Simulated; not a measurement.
# Lu6AlSb2, PBE: a self-consistent calculation at fixed positions

Program: an electronic-structure code (development build), plane waves with its own PAW datasets. The cell is a known structure type with other elements put in, then strained and with its atoms displaced. It was generated, and needn't be a real material.

## Input

Lengths are in Å, energies in eV and positions fractional. Keys for the starting density, mixing and convergence are left out.

```yaml
crystal:
  lattice:
    - [3.918684, 6.672003, 0.097396]
    - [-3.774948, 6.589016, 0.072443]
    - [0.013405, 0.05268, 4.499242]
  atoms:
    - { symbol: Lu, position: [0.254538, 0.763089, 0.008534] }
    - { symbol: Lu, position: [0.763966, 0.998386, 0.979085] }
    - { symbol: Lu, position: [0.995139, 0.250823, 0.998322] }
    - { symbol: Al, position: [0.984146, 0.020483, 0.513691] }
    - { symbol: Lu, position: [0.5958, 0.389157, 0.512392] }
    - { symbol: Lu, position: [0.386135, 0.004477, 0.482274] }
    - { symbol: Lu, position: [0.001165, 0.598632, 0.506814] }
    - { symbol: Sb, position: [0.338433, 0.333091, 0.97916] }
    - { symbol: Sb, position: [0.66233, 0.668933, 0.006489] }
kpoints:
  mp_grid: { grid: [3, 3, 4], shift: [0.5, 0.5, 0.0] }
magnetization:
  spin_polarized: false
scf:
  occupations: { method: fermi_dirac }
  lower_state_search: "off"
hamiltonian:
  pseudopotentials: { kind: paw }
  xc: pbe
basis:
  ecutwfc: 420
```

## Result

- Free energy: -101905.3138 eV per cell, -11322.8126 eV per atom (its zero depends on the PAW datasets)
- Energy extrapolated to zero smearing: -101905.1361 eV per cell
- Valence electrons: 183
- k-points at the start of the run: 19
- Spin: not polarised

Electrons near each atom are the smooth valence density's integral over a sphere (radii in Å: Lu 1.40, Al 1.40, Sb 1.40). The spheres may overlap, only waves up to 11 Å⁻¹ are summed, and the values aren't ionic charges.

| Atom | Electrons |
|---|---|
| Lu 1 | 22.96 |
| Lu 2 | 22.99 |
| Lu 3 | 23.01 |
| Al 4 | 2.30 |
| Lu 5 | 22.82 |
| Lu 6 | 22.80 |
| Lu 7 | 22.77 |
| Sb 8 | 13.31 |
| Sb 9 | 13.32 |

Long-wave Fourier components of the smooth valence density, as its integral over the cell times exp(-iG·r), in electrons:

| h k l | d, Å | Re | Im |
|---|---|---|---|
| 1 0 0 | 6.716 | -0.67 | -1.32 |
| 1 1 0 | 6.628 | 1.24 | -1.49 |
| 0 1 0 | 6.592 | 0.57 | -2.10 |
| 0 0 1 | 4.498 | 21.6 | 3.24 |
| 2 1 0 | 3.868 | -27.8 | 4.40 |
| 1 -1 0 | 3.846 | -20.7 | -4.80 |
| 1 2 0 | 3.796 | -14.8 | -6.42 |
| 1 0 1 | 3.768 | 15.0 | 3.45 |
| 1 1 1 | 3.765 | 15.1 | -1.93 |
| 0 1 1 | 3.728 | 23.6 | 0.16 |
| 1 0 -1 | 3.708 | 23.5 | 0.90 |
| 0 1 -1 | 3.703 | 17.1 | 3.93 |
| 1 1 -1 | 3.680 | 27.0 | -4.57 |
| 2 0 0 | 3.358 | 1.37 | 6.33 |

This state isn't known to be the ground state.
